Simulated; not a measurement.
# GaI3OH, HSE06: a self-consistent calculation at fixed positions

Program: an electronic-structure code (development build), plane waves with its own PAW datasets. The system is an isolated atom, molecule or cluster in a periodic box.

## Input

Lengths are in Å, energies in eV and positions fractional. Keys for the starting density, mixing and convergence are left out.

```yaml
crystal:
  lattice:
    - [13.853284, 0.0, 0.0]
    - [0.0, 13.917521, 0.0]
    - [0.0, 0.0, 13.476707]
  atoms:
    - { symbol: Ga, position: [0.501176601, 0.470243077, 0.451724632] }
    - { symbol: I, position: [0.425340734, 0.447506572, 0.640515977] }
    - { symbol: I, position: [0.650287903, 0.348097982, 0.436368211] }
    - { symbol: I, position: [0.560030828, 0.651902018, 0.4296428] }
    - { symbol: O, position: [0.396570558, 0.438728439, 0.359484023] }
    - { symbol: H, position: [0.349712097, 0.416374544, 0.388435966] }
kpoints:
  mp_grid: { grid: [1, 1, 1], shift: [0, 0, 0] }
magnetization:
  spin_polarized: false
scf:
  occupations: { method: fermi_dirac }
hamiltonian:
  pseudopotentials: { kind: paw }
  xc: hse06
total_charge: 1
basis:
  ecutwfc: 420
```

## Result

- Free energy: -26910.3942 eV per cell, -4485.0657 eV per atom (its zero depends on the PAW datasets)
- Valence electrons: 70
- k-points at the start of the run: 1
- Spin: not polarised

Electrons near each atom are the smooth valence density's integral over a sphere (radii in Å: Ga 1.40, I 1.40, O 0.95, H 0.66). The spheres may overlap, only waves up to 11 Å⁻¹ are summed, and the values aren't ionic charges.

| Atom | Electrons |
|---|---|
| Ga 1 | 11.87 |
| I 2 | 14.88 |
| I 3 | 14.90 |
| I 4 | 14.91 |
| O 5 | 5.90 |
| H 6 | 1.54 |

Long-wave Fourier components of the smooth valence density, as its integral over the cell times exp(-iG·r), in electrons:

| h k l | d, Å | Re | Im |
|---|---|---|---|
| 0 1 0 | 13.918 | -52.9 | -10.3 |
| 1 0 0 | 13.853 | -57.0 | 7.52 |
| 0 0 1 | 13.477 | -56.3 | -9.71 |
| 1 1 0 | 9.818 | 45.9 | 4.29 |
| 1 -1 0 | 9.818 | 42.5 | -4.70 |
| 0 1 1 | 9.682 | 43.5 | 11.7 |
| 0 1 -1 | 9.682 | 40.0 | 3.06 |
| 1 0 1 | 9.660 | 55.5 | -3.10 |
| 1 0 -1 | 9.660 | 36.2 | -16.5 |
| 1 1 1 | 7.936 | -47.2 | -4.69 |
| 1 1 -1 | 7.936 | -27.9 | 5.69 |
| 1 -1 1 | 7.936 | -35.2 | 5.26 |
| 1 -1 -1 | 7.936 | -29.2 | 5.79 |
| 0 2 0 | 6.959 | 17.6 | 18.2 |

This state isn't known to be the ground state.
